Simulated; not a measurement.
# Cd4Au4F6BaPb, PBE: a self-consistent calculation at fixed positions

Program: an electronic-structure code (development build), plane waves with its own PAW datasets. The cell is a stack of two films. It was generated, and needn't be a real material.

## Input

Lengths are in Å, energies in eV and positions fractional. Keys for the starting density, mixing and convergence are left out.

```yaml
crystal:
  lattice:
    - [5.01745, -0.008851, -0.005182]
    - [-0.310581, 4.836222, 0.031387]
    - [-0.012342, 0.075046, 12.061985]
  atoms:
    - { symbol: Cd, position: [0.699076, 0.774957, 0.190225] }
    - { symbol: Cd, position: [0.693487, 0.757872, 0.455938] }
    - { symbol: Cd, position: [0.088263, 0.25261, 0.208226] }
    - { symbol: Cd, position: [0.109768, 0.288725, 0.455178] }
    - { symbol: Au, position: [0.196117, 0.744554, 0.063787] }
    - { symbol: Au, position: [0.222599, 0.727846, 0.309597] }
    - { symbol: Au, position: [0.584497, 0.249096, 0.072976] }
    - { symbol: Au, position: [0.613023, 0.241439, 0.331072] }
    - { symbol: F, position: [0.178692, 0.406183, 0.687963] }
    - { symbol: F, position: [0.132819, 0.724915, 0.94581] }
    - { symbol: F, position: [0.758366, 0.784813, 0.699619] }
    - { symbol: F, position: [0.588137, 0.582141, 0.86498] }
    - { symbol: F, position: [0.00307, 0.151436, 0.876729] }
    - { symbol: F, position: [0.646421, 0.23832, 0.632139] }
    - { symbol: Ba, position: [0.390419, 0.958979, 0.796617] }
    - { symbol: Pb, position: [0.95117, 0.532257, 0.587741] }
kpoints:
  mp_grid: { grid: [4, 4, 2], shift: [0.5, 0.5, 0.0] }
magnetization:
  spin_polarized: false
scf:
  occupations: { method: fermi_dirac, width: 0.0224 }
  lower_state_search: "off"
hamiltonian:
  pseudopotentials: { kind: paw }
  xc: pbe
basis:
  ecutwfc: 420
```

## Result

- Free energy: -108308.9421 eV per cell, -6769.3089 eV per atom (its zero depends on the PAW datasets)
- Energy extrapolated to zero smearing: -108308.9411 eV per cell
- Valence electrons: 222
- k-points at the start of the run: 16
- Spin: not polarised

Electrons near each atom are the smooth valence density's integral over a sphere (radii in Å: Cd 1.40, Au 1.40, F 0.96, Ba 1.40, Pb 1.40). The spheres may overlap, only waves up to 11 Å⁻¹ are summed, and the values aren't ionic charges.

| Atom | Electrons |
|---|---|
| Cd 1 | 18.77 |
| Cd 2 | 18.92 |
| Cd 3 | 18.80 |
| Cd 4 | 19.15 |
| Au 5 | 19.79 |
| Au 6 | 17.89 |
| Au 7 | 17.67 |
| Au 8 | 17.85 |
| F 9 | 6.84 |
| F 10 | 7.54 |
| F 11 | 6.70 |
| F 12 | 6.67 |
| F 13 | 6.65 |
| F 14 | 6.71 |
| Ba 15 | 7.50 |
| Pb 16 | 13.12 |

Long-wave Fourier components of the smooth valence density, as its integral over the cell times exp(-iG·r), in electrons:

| h k l | d, Å | Re | Im |
|---|---|---|---|
| 0 0 1 | 12.061 | -9.41 | -49.6 |
| 0 0 2 | 6.031 | -4.84 | -5.44 |
| 1 0 0 | 5.007 | 8.33 | 3.96 |
| 0 1 0 | 4.835 | -13.2 | 4.05 |
| 1 0 -1 | 4.626 | -7.29 | -19.4 |
| 1 0 1 | 4.622 | -14.1 | -12.9 |
| 0 1 1 | 4.508 | 11.3 | 5.28 |
| 0 1 -1 | 4.469 | 15.2 | 14.5 |
| 0 0 3 | 4.020 | -5.75 | -9.08 |
| 1 0 -2 | 3.854 | -3.05 | 4.98 |
| 1 0 2 | 3.850 | 16.7 | -5.93 |
| 0 1 2 | 3.796 | -10.7 | 9.94 |
| 0 1 -2 | 3.749 | -6.97 | -3.85 |
| 1 -1 0 | 3.599 | -6.52 | 12.2 |

This state isn't known to be the ground state.
